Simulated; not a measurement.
# Cu2O4Cs2, a composed functional: a self-consistent calculation at fixed positions

Program: an electronic-structure code (development build), plane waves with its own PAW datasets. The cell is strained, with displaced atoms. It was generated, and needn't be a real material.

## Input

Lengths are in Å, energies in eV and positions fractional. Keys for the starting density, mixing and convergence are left out.

```yaml
crystal:
  lattice:
    - [5.235608, -0.08243, 0.046735]
    - [2.714052, -6.286723, 0.021451]
    - [-0.048615, -0.001707, -5.442691]
  atoms:
    - { symbol: Cu, position: [0.965419, 0.013051, 0.763105] }
    - { symbol: Cu, position: [0.991966, 0.988865, 0.241567] }
    - { symbol: O, position: [0.118519, 0.774753, 0.009905] }
    - { symbol: O, position: [0.913672, 0.200025, 0.494866] }
    - { symbol: O, position: [0.942871, 0.171418, 0.00502] }
    - { symbol: O, position: [0.106161, 0.783856, 0.518912] }
    - { symbol: Cs, position: [0.331267, 0.342075, 0.765329] }
    - { symbol: Cs, position: [0.68789, 0.654096, 0.244495] }
kpoints:
  mp_grid: { grid: [4, 3, 4], shift: [0.5, 0.0, 0.0] }
magnetization:
  spin_polarized: false
scf:
  occupations: { method: fermi_dirac }
  lower_state_search: "off"
hamiltonian:
  pseudopotentials: { kind: paw }
  xc: { exchange: { rpbe: 0.55, pbe: 0.45 }, correlation: pbe }
basis:
  ecutwfc: 420
```

## Result

- Free energy: -26878.6774 eV per cell, -3359.8347 eV per atom (its zero depends on the PAW datasets)
- Energy extrapolated to zero smearing: -26878.6683 eV per cell
- Valence electrons: 80
- k-points at the start of the run: 24
- Spin: not polarised

Electrons near each atom are the smooth valence density's integral over a sphere (radii in Å: Cu 1.40, O 0.95, Cs 1.40). The spheres may overlap, only waves up to 11 Å⁻¹ are summed, and the values aren't ionic charges.

| Atom | Electrons |
|---|---|
| Cu 1 | 19.74 |
| Cu 2 | 19.71 |
| O 3 | 5.56 |
| O 4 | 5.55 |
| O 5 | 5.77 |
| O 6 | 5.52 |
| Cs 7 | 6.72 |
| Cs 8 | 6.71 |

Long-wave Fourier components of the smooth valence density, as the integral over the cell of the density times exp(-iG·r), in electrons:

| h k l | d, Å | Re | Im |
|---|---|---|---|
| 0 1 0 | 6.243 | 34.1 | 0.51 |
| 0 0 1 | 5.442 | 3.11 | -0.10 |
| 1 1 0 | 4.881 | 44.5 | 4.26 |
| 1 0 0 | 4.774 | 46.3 | 2.39 |
| 0 1 1 | 4.104 | 12.3 | 0.18 |
| 0 1 -1 | 4.100 | -7.52 | 0.12 |
| 1 1 -1 | 3.663 | 9.78 | 0.16 |
| 1 0 -1 | 3.619 | -3.24 | -0.15 |
| 1 1 1 | 3.604 | -5.86 | 0.69 |
| 1 0 1 | 3.559 | 7.03 | -1.88 |
| 1 2 0 | 3.308 | 29.3 | 2.68 |
| 1 -1 0 | 3.209 | 30.5 | 4.65 |
| 0 2 0 | 3.122 | 11.4 | -3.69 |
| 1 2 -1 | 2.840 | 1.05 | -0.31 |

This state isn't known to be the ground state.
